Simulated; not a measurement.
# As2K6, a composed functional: a self-consistent calculation at fixed positions

Program: an electronic-structure code (development build), plane waves with its own PAW datasets. The cell is strained, with displaced atoms. It was generated, and needn't be a real material.

## Input

Lengths are in Å, energies in eV and positions fractional. Keys for the starting density, mixing and convergence are left out.

```yaml
crystal:
  lattice:
    - [5.882716, -0.025666, 0.030339]
    - [-2.963586, 5.034979, -0.022248]
    - [0.053636, -0.01445, 10.204377]
  atoms:
    - { symbol: As, position: [0.266012, 0.62623, 0.272562] }
    - { symbol: As, position: [0.715235, 0.367934, 0.721183] }
    - { symbol: K, position: [0.04041, 0.999056, 0.266106] }
    - { symbol: K, position: [0.965716, 0.027463, 0.764047] }
    - { symbol: K, position: [0.36122, 0.700353, 0.60375] }
    - { symbol: K, position: [0.629796, 0.349297, 0.078391] }
    - { symbol: K, position: [0.328416, 0.667444, 0.956973] }
    - { symbol: K, position: [0.644402, 0.299286, 0.441834] }
kpoints:
  mp_grid: { grid: [2, 2, 1], shift: [0, 0, 0] }
magnetization:
  spin_polarized: false
scf:
  occupations: { method: fermi_dirac }
hamiltonian:
  pseudopotentials: { kind: paw }
  xc:
    exchange: pbe
    correlation: pbe
    exx: { coeff: 0.447, omega: 0.25 }
basis:
  ecutwfc: 420
```

## Result

The hybrid ran on the mesh above. Its free energy and density were then corrected to a 4×4×2 mesh, by adding the change that a PBE run showed between the two meshes.

- Free energy: -18954.5774 eV per cell, -2369.3222 eV per atom (its zero depends on the PAW datasets)
- Valence electrons: 84
- k-points at the start of the run: 4
- Spin: not polarised

Electrons near each atom are the smooth valence density's integral over a sphere (radii in Å: As 1.40, K 1.40). The spheres may overlap, only waves up to 11 Å⁻¹ are summed, and the values aren't ionic charges.

| Atom | Electrons |
|---|---|
| As 1 | 13.91 |
| As 2 | 13.94 |
| K 3 | 7.87 |
| K 4 | 7.87 |
| K 5 | 7.84 |
| K 6 | 7.83 |
| K 7 | 7.84 |
| K 8 | 7.88 |

Long-wave Fourier components of the smooth valence density, as its integral over the cell times exp(-iG·r), in electrons:

| h k l | d, Å | Re | Im |
|---|---|---|---|
| 0 0 1 | 10.204 | -3.91 | 0.26 |
| 0 0 2 | 5.102 | -22.4 | -2.63 |
| 1 -1 0 | 5.095 | -15.7 | -0.62 |
| 1 0 0 | 5.057 | -7.63 | -1.41 |
| 0 1 0 | 5.022 | -16.3 | -1.10 |
| 1 -1 1 | 4.578 | 9.97 | 0.66 |
| 1 0 1 | 4.544 | -18.2 | -3.55 |
| 1 -1 -1 | 4.540 | -1.76 | 1.76 |
| 1 0 -1 | 4.517 | 19.8 | -1.15 |
| 0 1 -1 | 4.511 | -9.56 | 1.24 |
| 0 1 1 | 4.501 | 8.77 | 2.69 |
| 1 -1 2 | 3.624 | -9.54 | 0.87 |
| 1 0 2 | 3.605 | -10.2 | 6.69 |
| 1 -1 -2 | 3.587 | 0.57 | -4.09 |

This state isn't known to be the ground state.
